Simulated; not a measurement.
# Ba4Te4Se4Ge2, PBEsol: a self-consistent calculation at fixed positions

Program: an electronic-structure code (development build), plane waves with its own PAW datasets. The cell is a slab in vacuum. It was generated, and needn't be a real material.

## Input

Lengths are in Å, energies in eV and positions fractional. Keys for the starting density, mixing and convergence are left out.

```yaml
crystal:
  lattice:
    - [6.878892, 0.0, 0.0]
    - [-0.030773, 9.051476, 0.0]
    - [0.0, 0.0, 22.65374067]
  atoms:
    - { symbol: Ba, position: [0.240762, 0.012309, 0.38825932] }
    - { symbol: Ba, position: [0.724126, 0.799358, 0.53401045] }
    - { symbol: Te, position: [0.264677, 0.282383, 0.50724814] }
    - { symbol: Te, position: [0.729065, 0.511465, 0.42386922] }
    - { symbol: Se, position: [0.452335, 0.998993, 0.60571988] }
    - { symbol: Se, position: [0.971527, 0.528175, 0.60663467] }
    - { symbol: Se, position: [0.5123, 0.570637, 0.61515095] }
    - { symbol: Se, position: [0.978143, 0.98136, 0.62478603] }
    - { symbol: Ge, position: [0.2177, 0.532933, 0.55530768] }
    - { symbol: Ge, position: [0.753463, 0.277286, 0.37521397] }
    - { symbol: Ba, position: [0.237638, 0.525292, 0.38430965] }
    - { symbol: Ba, position: [0.725526, 0.277188, 0.55265307] }
    - { symbol: Te, position: [0.220241, 0.786819, 0.49597117] }
    - { symbol: Te, position: [0.69524, 0.047429, 0.44302432] }
kpoints:
  mp_grid: { grid: [3, 2, 1], shift: [0.5, 0.5, 0.0] }
magnetization:
  spin_polarized: false
scf:
  occupations: { method: methfessel_paxton, width: 0.1388 }
  lower_state_search: "off"
hamiltonian:
  pseudopotentials: { kind: paw }
  xc: pbesol
efield:
  axis: 3
  dipole_correction: true
  amplitude: 0.257
basis:
  ecutwfc: 420
```

## Result

- Free energy: -81266.2216 eV per cell, -5804.7301 eV per atom (its zero depends on the PAW datasets)
- Energy extrapolated to zero smearing: -81266.2156 eV per cell
- Valence electrons: 196
- k-points at the start of the run: 3
- Spin: not polarised

Electrons near each atom are the smooth valence density's integral over a sphere (radii in Å: Ba 1.40, Te 1.40, Se 1.40, Ge 1.40). The spheres may overlap, only waves up to 11 Å⁻¹ are summed, and the values aren't ionic charges.

| Atom | Electrons |
|---|---|
| Ba 1 | 7.34 |
| Ba 2 | 7.44 |
| Te 3 | 14.15 |
| Te 4 | 14.23 |
| Se 5 | 14.67 |
| Se 6 | 15.28 |
| Se 7 | 14.90 |
| Se 8 | 14.63 |
| Ge 9 | 13.37 |
| Ge 10 | 12.88 |
| Ba 11 | 7.34 |
| Ba 12 | 7.38 |
| Te 13 | 14.14 |
| Te 14 | 14.23 |

Long-wave Fourier components of the smooth valence density, as its integral over the cell times exp(-iG·r), in electrons:

| h k l | d, Å | Re | Im |
|---|---|---|---|
| 0 0 1 | 22.654 | -165 | 16.4 |
| 0 0 2 | 11.327 | 88.8 | -25.6 |
| 0 1 0 | 9.052 | -12.5 | -2.39 |
| 0 1 1 | 8.405 | -5.03 | 1.85 |
| 0 1 -1 | 8.405 | 27.2 | 0.33 |
| 0 0 3 | 7.551 | -6.09 | 23.5 |
| 0 1 2 | 7.071 | 15.8 | 3.42 |
| 0 1 -2 | 7.071 | -29.8 | 0.00 |
| 1 0 0 | 6.879 | -3.60 | 1.44 |
| 1 0 1 | 6.582 | 14.1 | 4.21 |
| 1 0 -1 | 6.582 | -5.82 | -1.15 |
| 1 0 2 | 5.880 | -22.7 | -13.1 |
| 1 0 -2 | 5.880 | 12.9 | -5.21 |
| 0 1 3 | 5.798 | -15.9 | -11.6 |

This state isn't known to be the ground state.
